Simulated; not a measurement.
# H4Ba2Ga4, PBE: a self-consistent calculation at fixed positions

Program: an electronic-structure code (development build), plane waves with its own PAW datasets. The cell is a slab in vacuum. It was generated, and needn't be a real material.

## Input

Lengths are in Å, energies in eV and positions fractional. Keys for the starting density, mixing and convergence are left out.

```yaml
crystal:
  lattice:
    - [4.615472, 0.0, 0.0]
    - [-0.097369, -4.876666, 0.0]
    - [0.0, 0.0, 16.46583]
  atoms:
    - { symbol: H, position: [0.395262, 0.142854, 0.043149] }
    - { symbol: H, position: [0.900264, 0.162608, 0.267878] }
    - { symbol: H, position: [0.907726, 0.904566, 0.118628] }
    - { symbol: H, position: [0.409173, 0.986127, 0.34569] }
    - { symbol: Ba, position: [0.406621, 0.050079, 0.18355] }
    - { symbol: Ba, position: [0.913621, 0.078667, 0.421637] }
    - { symbol: Ga, position: [0.411054, 0.445111, 0.038306] }
    - { symbol: Ga, position: [0.935678, 0.491339, 0.282176] }
    - { symbol: Ga, position: [0.928763, 0.533049, 0.11842] }
    - { symbol: Ga, position: [0.42128, 0.580793, 0.351169] }
kpoints:
  mp_grid: { grid: [4, 4, 1], shift: [0.0, 0.5, 0.0] }
magnetization:
  spin_polarized: false
scf:
  occupations: { method: fermi_dirac }
  lower_state_search: "off"
hamiltonian:
  pseudopotentials: { kind: paw }
  xc: pbe
basis:
  ecutwfc: 420
```

## Result

- Free energy: -27095.4986 eV per cell, -2709.5499 eV per atom (its zero depends on the PAW datasets)
- Energy extrapolated to zero smearing: -27095.4575 eV per cell
- Valence electrons: 76
- k-points at the start of the run: 8
- Spin: not polarised

Electrons near each atom are the smooth valence density's integral over a sphere (radii in Å: H 0.66, Ba 1.40, Ga 1.40). The spheres may overlap, only waves up to 11 Å⁻¹ are summed, and the values aren't ionic charges.

| Atom | Electrons |
|---|---|
| H 1 | 0.75 |
| H 2 | 0.68 |
| H 3 | 0.64 |
| H 4 | 0.62 |
| Ba 5 | 7.40 |
| Ba 6 | 7.37 |
| Ga 7 | 12.09 |
| Ga 8 | 12.21 |
| Ga 9 | 11.99 |
| Ga 10 | 11.95 |

Long-wave Fourier components of the smooth valence density, as its integral over the cell times exp(-iG·r), in electrons:

| h k l | d, Å | Re | Im |
|---|---|---|---|
| 0 0 1 | 16.466 | 8.25 | -50.7 |
| 0 0 2 | 8.233 | -4.42 | -0.85 |
| 0 0 3 | 5.489 | 13.1 | -16.6 |
| 0 1 0 | 4.877 | -28.0 | -2.30 |
| 0 1 1 | 4.676 | -10.8 | 15.1 |
| 0 1 -1 | 4.676 | -12.3 | -22.1 |
| 1 0 0 | 4.615 | 1.10 | -2.22 |
| 1 0 1 | 4.443 | -3.34 | -8.48 |
| 1 0 -1 | 4.443 | -4.56 | 1.14 |
| 0 1 2 | 4.196 | -1.37 | -2.02 |
| 0 1 -2 | 4.196 | 4.73 | -5.96 |
| 0 0 4 | 4.117 | -8.80 | -15.4 |
| 1 0 2 | 4.025 | -7.59 | -8.30 |
| 1 0 -2 | 4.025 | -9.87 | 0.03 |

This state isn't known to be the ground state.
